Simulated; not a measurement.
# ReBr6K2, PBE: a self-consistent calculation at fixed positions

Program: an electronic-structure code (development build), plane waves with its own PAW datasets. The cell is a slab in vacuum. It was generated, and needn't be a real material.

## Input

Lengths are in Å, energies in eV and positions fractional. Keys for the starting density, mixing and convergence are left out.

```yaml
crystal:
  lattice:
    - [7.542298, 0.0, 0.0]
    - [3.957022, -6.420259, 0.0]
    - [0.0, 0.0, 19.14877925]
  atoms:
    - { symbol: Re, position: [0.302973, 0.296923, 0.62170619] }
    - { symbol: Br, position: [0.28409, 0.800098, 0.37984215] }
    - { symbol: Br, position: [0.800898, 0.281705, 0.37930926] }
    - { symbol: Br, position: [0.989937, 0.450438, 0.54796327] }
    - { symbol: Br, position: [0.456645, 0.981224, 0.54311097] }
    - { symbol: Br, position: [0.453552, 0.452664, 0.5458812] }
    - { symbol: Br, position: [0.805687, 0.80604, 0.37829381] }
    - { symbol: K, position: [0.296047, 0.292333, 0.38084417] }
    - { symbol: K, position: [0.958315, 0.960521, 0.54376304] }
kpoints:
  mp_grid: { grid: [3, 3, 1], shift: [0.0, 0.0, 0.0] }
magnetization:
  spin_polarized: false
scf:
  occupations: { method: fermi_dirac }
hamiltonian:
  pseudopotentials: { kind: paw }
  xc: pbe
basis:
  ecutwfc: 420
```

## Result

- Free energy: -30643.9268 eV per cell, -3404.8808 eV per atom (its zero depends on the PAW datasets)
- Energy extrapolated to zero smearing: -30643.6908 eV per cell
- Valence electrons: 75
- k-points at the start of the run: 5
- Spin: not polarised

Electrons near each atom are the smooth valence density's integral over a sphere (radii in Å: Re 1.40, Br 1.40, K 1.40). The spheres may overlap, only waves up to 11 Å⁻¹ are summed, and the values aren't ionic charges.

| Atom | Electrons |
|---|---|
| Re 1 | 13.37 |
| Br 2 | 5.87 |
| Br 3 | 5.87 |
| Br 4 | 6.06 |
| Br 5 | 6.02 |
| Br 6 | 6.04 |
| Br 7 | 5.89 |
| K 8 | 7.77 |
| K 9 | 7.77 |

Long-wave Fourier components of the smooth valence density, as the integral over the cell of the density times exp(-iG·r), in electrons:

| h k l | d, Å | Re | Im |
|---|---|---|---|
| 0 0 1 | 19.149 | -60.2 | -2.03 |
| 0 0 2 | 9.574 | 25.5 | -0.88 |
| 1 1 0 | 6.585 | -10.5 | 11.9 |
| 1 0 0 | 6.421 | -1.88 | -14.8 |
| 0 1 0 | 6.420 | -1.09 | -15.0 |
| 0 0 3 | 6.383 | 8.07 | 9.11 |
| 1 1 1 | 6.227 | 2.83 | -15.8 |
| 1 1 -1 | 6.227 | 11.9 | -2.52 |
| 1 0 1 | 6.088 | 8.31 | 8.19 |
| 1 0 -1 | 6.088 | -6.49 | 13.6 |
| 0 1 1 | 6.087 | 7.72 | 8.18 |
| 0 1 -1 | 6.087 | -7.28 | 13.8 |
| 1 1 2 | 5.426 | 6.63 | 11.5 |
| 1 1 -2 | 5.426 | -6.37 | -6.18 |

This state isn't known to be the ground state.
